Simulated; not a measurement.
# TeCs, a composed functional: a self-consistent calculation at fixed positions

Program: an electronic-structure code (development build), plane waves with its own PAW datasets. The system is an isolated atom, molecule or cluster in a periodic box.

## Input

Lengths are in Å, energies in eV and positions fractional. Keys for the starting density, mixing and convergence are left out.

```yaml
crystal:
  lattice:
    - [12.221461, 0.0, 0.0]
    - [0.0, 11.031073, 0.0]
    - [0.0, 0.0, 10.8588]
  atoms:
    - { symbol: Te, position: [0.723029, 0.468275, 0.597459] }
    - { symbol: Cs, position: [0.598364, 0.717847, 0.372592] }
kpoints:
  mp_grid: { grid: [1, 1, 1], shift: [0.0, 0.0, 0.0] }
magnetization:
  spin_polarized: false
scf:
  occupations: { method: fermi_dirac }
  lower_state_search: "off"
hamiltonian:
  pseudopotentials: { kind: paw }
  xc: { exchange: { slater: 0.39, rpbe: 0.61 }, correlation: pbesol }
basis:
  ecutwfc: 420
```

## Result

- Free energy: -12509.2578 eV per cell, -6254.6289 eV per atom (its zero depends on the PAW datasets)
- Energy extrapolated to zero smearing: -12509.1302 eV per cell
- Valence electrons: 25
- k-points at the start of the run: 1
- Spin: not polarised

Electrons near each atom are the smooth valence density's integral over a sphere (radii in Å: Te 1.40, Cs 1.40). The spheres may overlap, only waves up to 11 Å⁻¹ are summed, and the values aren't ionic charges.

| Atom | Electrons |
|---|---|
| Te 1 | 13.95 |
| Cs 2 | 6.66 |

Long-wave Fourier components of the smooth valence density, as its integral over the cell times exp(-iG·r), in electrons:

| h k l | d, Å | Re | Im |
|---|---|---|---|
| 1 0 0 | 12.222 | -9.05 | 20.2 |
| 0 1 0 | 11.031 | -17.1 | 4.40 |
| 0 0 1 | 10.859 | -18.3 | 3.58 |
| 1 1 0 | 8.189 | 2.53 | -20.7 |
| 1 -1 0 | 8.189 | 4.90 | -10.2 |
| 1 0 1 | 8.117 | 0.66 | -12.4 |
| 1 0 -1 | 8.117 | 11.7 | -17.8 |
| 0 1 1 | 7.739 | 19.7 | -9.83 |
| 0 1 -1 | 7.739 | 6.43 | 4.93 |
| 1 1 1 | 6.538 | 0.92 | 20.1 |
| 1 1 -1 | 6.538 | -5.63 | 10.3 |
| 1 -1 1 | 6.538 | 8.30 | 4.95 |
| 1 -1 -1 | 6.538 | -14.6 | 12.3 |
| 2 0 0 | 6.111 | -11.1 | -10.8 |

This state isn't known to be the ground state.
